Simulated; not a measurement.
# Fe8Br16Cl, a composed functional: a self-consistent calculation at fixed positions

Program: an electronic-structure code (development build), plane waves with its own PAW datasets. The cell is a crystal's, with a point defect. It was generated, and needn't be a real material.

## Input

Lengths are in Å, energies in eV and positions fractional. Keys for the starting density, mixing and convergence are left out.

```yaml
crystal:
  lattice:
    - [5.772007, 3.385362, 0.02669]
    - [-3.756145, 6.66244, 6.281573]
    - [3.857437, -6.736241, 6.420515]
  atoms:
    - { symbol: Fe, position: [0.001716, 0.000593, 0.995369] }
    - { symbol: Fe, position: [0.99132, 0.509407, 0.493665] }
    - { symbol: Fe, position: [0.009325, 0.753856, 0.243546] }
    - { symbol: Fe, position: [0.009389, 0.255866, 0.745928] }
    - { symbol: Fe, position: [0.486569, 0.625283, 0.369815] }
    - { symbol: Fe, position: [0.498235, 0.121497, 0.879283] }
    - { symbol: Fe, position: [0.511511, 0.874547, 0.121986] }
    - { symbol: Fe, position: [0.504218, 0.374543, 0.627877] }
    - { symbol: Br, position: [0.325743, 0.875587, 0.366263] }
    - { symbol: Br, position: [0.337036, 0.369928, 0.868916] }
    - { symbol: Br, position: [0.344116, 0.12382, 0.115135] }
    - { symbol: Br, position: [0.342919, 0.618547, 0.620925] }
    - { symbol: Br, position: [0.840151, 0.741867, 0.484876] }
    - { symbol: Br, position: [0.834774, 0.243218, 0.995679] }
    - { symbol: Br, position: [0.829585, 0.994423, 0.238558] }
    - { symbol: Br, position: [0.834642, 0.494051, 0.74879] }
    - { symbol: Br, position: [0.158001, 0.50564, 0.249488] }
    - { symbol: Br, position: [0.168295, 0.005693, 0.762931] }
    - { symbol: Br, position: [0.160731, 0.756509, 0.003493] }
    - { symbol: Br, position: [0.163287, 0.257898, 0.513273] }
    - { symbol: Br, position: [0.668742, 0.377747, 0.386273] }
    - { symbol: Br, position: [0.654486, 0.888083, 0.887951] }
    - { symbol: Br, position: [0.677678, 0.629471, 0.130317] }
    - { symbol: Br, position: [0.675348, 0.127342, 0.624332] }
    - { symbol: Cl, position: [0.555303, 0.158532, 0.392133] }
kpoints:
  mp_grid: { grid: [3, 2, 2], shift: [0.5, 0.0, 0.5] }
magnetization:
  spin_polarized: false
scf:
  occupations: { method: fermi_dirac, width: 0.0699 }
  lower_state_search: "off"
hamiltonian:
  pseudopotentials: { kind: paw }
  xc: { exchange: { b88: 0.22, rpw86: 0.78 }, correlation: lyp }
total_charge: -2
basis:
  ecutwfc: 420
```

## Result

- Free energy: -82102.2135 eV per cell, -3284.0885 eV per atom (its zero depends on the PAW datasets)
- Energy extrapolated to zero smearing: -82102.0865 eV per cell
- Valence electrons: 249
- k-points at the start of the run: 6
- Spin: not polarised

Electrons near each atom are the smooth valence density's integral over a sphere (radii in Å: Fe 1.40, Br 1.40, Cl 1.28). The spheres may overlap, only waves up to 11 Å⁻¹ are summed, and the values aren't ionic charges.

| Atom | Electrons |
|---|---|
| Fe 1 | 15.21 |
| Fe 2 | 15.19 |
| Fe 3 | 15.24 |
| Fe 4 | 15.20 |
| Fe 5 | 15.13 |
| Fe 6 | 15.24 |
| Fe 7 | 15.20 |
| Fe 8 | 15.20 |
| Br 9 | 6.06 |
| Br 10 | 6.06 |
| Br 11 | 6.07 |
| Br 12 | 6.05 |
| Br 13 | 6.07 |
| Br 14 | 6.05 |
| Br 15 | 6.09 |
| Br 16 | 6.06 |
| Br 17 | 6.06 |
| Br 18 | 6.07 |
| Br 19 | 6.06 |
| Br 20 | 6.08 |
| Br 21 | 6.16 |
| Br 22 | 6.09 |
| Br 23 | 6.06 |
| Br 24 | 6.08 |
| Cl 25 | 6.38 |

Long-wave Fourier components of the smooth valence density, as its integral over the cell times exp(-iG·r), in electrons:

| h k l | d, Å | Re | Im |
|---|---|---|---|
| 0 0 1 | 9.888 | -2.72 | -4.68 |
| 0 1 0 | 9.714 | 3.90 | -4.96 |
| 0 1 -1 | 7.704 | 0.57 | 6.78 |
| 1 0 0 | 6.691 | -5.19 | 1.67 |
| 0 1 1 | 6.350 | 119 | 2.39 |
| 1 1 0 | 5.549 | -1.96 | 6.77 |
| 1 0 -1 | 5.548 | 1.16 | -4.18 |
| 1 0 1 | 5.535 | 5.23 | 1.23 |
| 1 -1 0 | 5.472 | -6.23 | -4.48 |
| 1 1 -1 | 5.086 | -6.98 | -3.36 |
| 1 -1 1 | 5.017 | 2.48 | 7.93 |
| 0 0 2 | 4.944 | 2.14 | 5.37 |
| 0 2 0 | 4.857 | -1.02 | -5.12 |
| 0 1 -2 | 4.792 | -0.37 | -4.59 |

This state isn't known to be the ground state.
